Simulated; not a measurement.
# Ni2MnSb, r2SCAN: a self-consistent calculation at fixed positions

Program: an electronic-structure code (development build), plane waves with its own PAW datasets. The cell matches entry 1538636 of the Crystallography Open Database, at 1.033 times its volume per atom.

## Input

Lengths are in Å, energies in eV and positions fractional. Keys for the starting density, mixing and convergence are left out.

```yaml
crystal:
  lattice:
    - [0.0, 3.04604639, 3.04604639]
    - [3.04604639, 0.0, 3.04604639]
    - [3.04604639, 3.04604639, 0.0]
  atoms:
    - { symbol: Ni, position: [0.25, 0.25, 0.25] }
    - { symbol: Ni, position: [0.75, 0.75, 0.75] }
    - { symbol: Mn, position: [0.0, 0.0, 0.0] }
    - { symbol: Sb, position: [0.5, 0.5, 0.5] }
kpoints:
  mp_grid: { grid: [5, 5, 5], shift: [0.0, 0.0, 0.0] }
magnetization:
  spin_polarized: false
scf:
  occupations: { method: methfessel_paxton, width: 0.1682 }
  lower_state_search: "off"
hamiltonian:
  pseudopotentials: { kind: paw }
  xc: r2scan
basis:
  ecutwfc: 500
```

## Result

- Free energy: -22091.7727 eV per cell, -5522.9432 eV per atom (its zero depends on the PAW datasets)
- Energy extrapolated to zero smearing: -22091.7729 eV per cell
- Valence electrons: 66
- k-points at the start of the run: 10
- Spin: not polarised

Electrons near each atom are the smooth valence density's integral over a sphere (radii in Å: Ni 1.38, Mn 1.40, Sb 1.40). The spheres may overlap, only waves up to 11 Å⁻¹ are summed, and the values aren't ionic charges.

| Atom | Electrons |
|---|---|
| Ni 1 | 17.74 |
| Ni 2 | 17.74 |
| Mn 3 | 14.47 |
| Sb 4 | 13.32 |

Long-wave Fourier components of the smooth valence density, as its integral over the cell times exp(-iG·r), in electrons:

| h k l | d, Å | Re | Im |
|---|---|---|---|
| 0 1 0 | 3.517 | 1.42 | 0.00 |
| 1 0 0 | 3.517 | 1.42 | 0.00 |
| 0 0 1 | 3.517 | 1.42 | 0.00 |
| 1 1 1 | 3.517 | 1.42 | 0.00 |
| 0 1 1 | 3.046 | -8.05 | 0.00 |
| 1 0 1 | 3.046 | -8.05 | 0.00 |
| 1 1 0 | 3.046 | -8.05 | 0.00 |
| 1 -1 0 | 2.154 | 36.7 | 0.00 |
| 0 1 -1 | 2.154 | 36.7 | 0.00 |
| 1 0 -1 | 2.154 | 36.7 | 0.00 |
| 1 2 1 | 2.154 | 36.7 | 0.00 |
| 2 1 1 | 2.154 | 36.7 | 0.00 |
| 1 1 2 | 2.154 | 36.7 | 0.00 |
| 0 2 1 | 1.837 | 1.58 | 0.00 |

This state isn't known to be the ground state.
